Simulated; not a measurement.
# SnAuLa, PBEsol: a self-consistent calculation at fixed positions

Program: an electronic-structure code (development build), plane waves with its own PAW datasets. The cell is a known structure type with other elements put in, at an estimated volume. It was generated, and needn't be a real material.

## Input

Lengths are in Å, energies in eV and positions fractional. Keys for the starting density, mixing and convergence are left out.

```yaml
crystal:
  lattice:
    - [0.0, 3.372419, 3.372419]
    - [3.372419, 0.0, 3.372419]
    - [3.372419, 3.372419, 0.0]
  atoms:
    - { symbol: Sn, position: [0.0, 0.0, 0.0] }
    - { symbol: Au, position: [0.75, 0.75, 0.75] }
    - { symbol: La, position: [0.5, 0.5, 0.5] }
kpoints:
  mp_grid: { grid: [5, 5, 5], shift: [0.0, 0.0, 0.0] }
magnetization:
  spin_polarized: false
scf:
  occupations: { method: fermi_dirac }
  lower_state_search: "off"
hamiltonian:
  pseudopotentials: { kind: paw }
  xc: pbesol
basis:
  ecutwfc: 420
```

## Result

- Free energy: -25120.6534 eV per cell, -8373.5511 eV per atom (its zero depends on the PAW datasets)
- Energy extrapolated to zero smearing: -25120.6480 eV per cell
- Valence electrons: 44
- k-points at the start of the run: 10
- Spin: not polarised

Electrons near each atom are the smooth valence density's integral over a sphere (radii in Å: Sn 1.40, Au 1.40, La 1.40). The spheres may overlap, only waves up to 11 Å⁻¹ are summed, and the values aren't ionic charges.

| Atom | Electrons |
|---|---|
| Sn 1 | 12.34 |
| Au 2 | 18.05 |
| La 3 | 8.33 |

Long-wave Fourier components of the smooth valence density, as the integral over the cell of the density times exp(-iG·r), in electrons:

| h k l | d, Å | Re | Im |
|---|---|---|---|
| 0 0 1 | 3.894 | 4.11 | 14.1 |
| 0 1 0 | 3.894 | 4.11 | 14.1 |
| 1 0 0 | 3.894 | 4.11 | 14.1 |
| 1 1 1 | 3.894 | 4.11 | -14.1 |
| 0 1 1 | 3.372 | 0.92 | 0.00 |
| 1 0 1 | 3.372 | 0.92 | 0.00 |
| 1 1 0 | 3.372 | 0.92 | 0.00 |
| 0 1 -1 | 2.385 | 18.0 | 0.00 |
| 1 0 -1 | 2.385 | 18.0 | 0.00 |
| 1 1 2 | 2.385 | 18.0 | 0.00 |
| 1 2 1 | 2.385 | 18.0 | 0.00 |
| 1 -1 0 | 2.385 | 18.0 | 0.00 |
| 2 1 1 | 2.385 | 18.0 | 0.00 |
| 0 1 2 | 2.034 | 3.80 | -7.11 |

This state isn't known to be the ground state.
